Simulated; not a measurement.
# Mg3NF3, revPBE: a self-consistent calculation at fixed positions

Program: an electronic-structure code (development build), plane waves with its own PAW datasets. The cell matches entry 1528307 of the Crystallography Open Database, at 1.044 times its volume per atom.

## Input

Lengths are in Å, energies in eV and positions fractional. Keys for the starting density, mixing and convergence are left out.

```yaml
crystal:
  lattice:
    - [4.276373, 0.0, 0.0]
    - [0.0, 4.276373, 0.0]
    - [0.0, 0.0, 4.276373]
  atoms:
    - { symbol: Mg, position: [0.0, 0.5, 0.5] }
    - { symbol: Mg, position: [0.5, 0.0, 0.5] }
    - { symbol: Mg, position: [0.5, 0.5, 0.0] }
    - { symbol: "N", position: [0.5, 0.5, 0.5] }
    - { symbol: F, position: [0.5, 0.0, 0.0] }
    - { symbol: F, position: [0.0, 0.5, 0.0] }
    - { symbol: F, position: [0.0, 0.0, 0.5] }
kpoints:
  mp_grid: { grid: [4, 4, 4], shift: [0.5, 0.5, 0.5] }
magnetization:
  spin_polarized: false
scf:
  occupations: { method: cold, width: 0.1587 }
  lower_state_search: "off"
hamiltonian:
  pseudopotentials: { kind: paw }
  xc: revpbe
basis:
  ecutwfc: 420
```

## Result

- Free energy: -8601.3918 eV per cell, -1228.7703 eV per atom (its zero depends on the PAW datasets)
- Energy extrapolated to zero smearing: -8601.3918 eV per cell
- Valence electrons: 56
- k-points at the start of the run: 4
- Spin: not polarised

Electrons near each atom are the smooth valence density's integral over a sphere (radii in Å: Mg 1.40, N 1.02, F 0.96). The spheres may overlap, only waves up to 11 Å⁻¹ are summed, and the values aren't ionic charges.

| Atom | Electrons |
|---|---|
| Mg 1 | 9.46 |
| Mg 2 | 9.46 |
| Mg 3 | 9.46 |
| N 4 | 4.97 |
| F 5 | 6.77 |
| F 6 | 6.77 |
| F 7 | 6.77 |

Long-wave Fourier components of the smooth valence density, as its integral over the cell times exp(-iG·r), in electrons:

| h k l | d, Å | Re | Im |
|---|---|---|---|
| 0 0 1 | 4.276 | -6.31 | 0.00 |
| 0 1 0 | 4.276 | -6.31 | 0.00 |
| 1 0 0 | 4.276 | -6.31 | 0.00 |
| 0 1 1 | 3.024 | -8.91 | 0.00 |
| 0 1 -1 | 3.024 | -8.91 | 0.00 |
| 1 0 1 | 3.024 | -8.91 | 0.00 |
| 1 0 -1 | 3.024 | -8.91 | 0.00 |
| 1 1 0 | 3.024 | -8.91 | 0.00 |
| 1 -1 0 | 3.024 | -8.91 | 0.00 |
| 1 1 1 | 2.469 | 1.94 | 0.00 |
| 1 1 -1 | 2.469 | 1.94 | 0.00 |
| 1 -1 1 | 2.469 | 1.94 | 0.00 |
| 1 -1 -1 | 2.469 | 1.94 | 0.00 |
| 0 0 2 | 2.138 | 33.3 | 0.00 |

This state isn't known to be the ground state.
